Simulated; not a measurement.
# Al, a composed functional: a self-consistent calculation at fixed positions

Program: an electronic-structure code (development build), plane waves with its own PAW datasets. The cell is a known structure type with other elements put in, then strained and with its atoms displaced. It was generated, and needn't be a real material.

## Input

Lengths are in Å, energies in eV and positions fractional. Keys for the starting density, mixing and convergence are left out.

```yaml
crystal:
  lattice:
    - [-1.672951, 1.651427, 1.654131]
    - [1.641228, -1.585917, 1.556898]
    - [1.644202, 1.557168, -1.588621]
  atoms:
    - { symbol: Al, position: [0.016612, 0.019899, 0.0004] }
kpoints:
  mp_grid: { grid: [5, 5, 5], shift: [0, 0, 0] }
magnetization:
  spin_polarized: false
scf:
  occupations: { method: fermi_dirac, width: 0.0599 }
hamiltonian:
  pseudopotentials: { kind: paw }
  xc: { exchange: pbesol, correlation: pbesol, exx: { coeff: 0.069 } }
basis:
  ecutwfc: 420
```

## Result

The hybrid ran on the mesh above. Its free energy and density were then corrected to a 8×8×8 mesh, by adding the change that a PBEsol run showed between the two meshes.

- Free energy: -525.6139 eV per cell, -525.6139 eV per atom (its zero depends on the PAW datasets)
- Valence electrons: 3
- k-points at the start of the run: 63
- Spin: not polarised

Electrons near each atom are the smooth valence density's integral over a sphere (radii in Å: Al 1.40). The spheres may overlap, only waves up to 11 Å⁻¹ are summed, and the values aren't ionic charges.

| Atom | Electrons |
|---|---|
| Al 1 | 2.09 |

Long-wave Fourier components of the smooth valence density, as its integral over the cell times exp(-iG·r), in electrons:

| h k l | d, Å | Re | Im |
|---|---|---|---|
| 0 0 1 | 2.275 | -0.04 | 0.00 |
| 0 1 0 | 2.274 | -0.04 | 0.01 |
| 0 1 -1 | 2.223 | -0.07 | 0.01 |
| 1 -1 -1 | 1.642 | -0.13 | 0.00 |
| 1 1 -1 | 1.604 | -0.12 | 0.03 |
| 1 -1 1 | 1.603 | -0.13 | 0.00 |
| 2 -1 -1 | 1.356 | -0.07 | 0.01 |
| 2 0 -1 | 1.346 | -0.06 | 0.01 |
| 2 -1 0 | 1.345 | -0.06 | 0.01 |
| 0 1 1 | 1.323 | -0.06 | 0.01 |
| 1 0 -2 | 1.322 | -0.06 | 0.01 |
| 1 1 0 | 1.321 | -0.06 | 0.01 |
| 1 0 1 | 1.321 | -0.06 | 0.01 |
| 1 -2 0 | 1.320 | -0.06 | -0.01 |

This state isn't known to be the ground state.
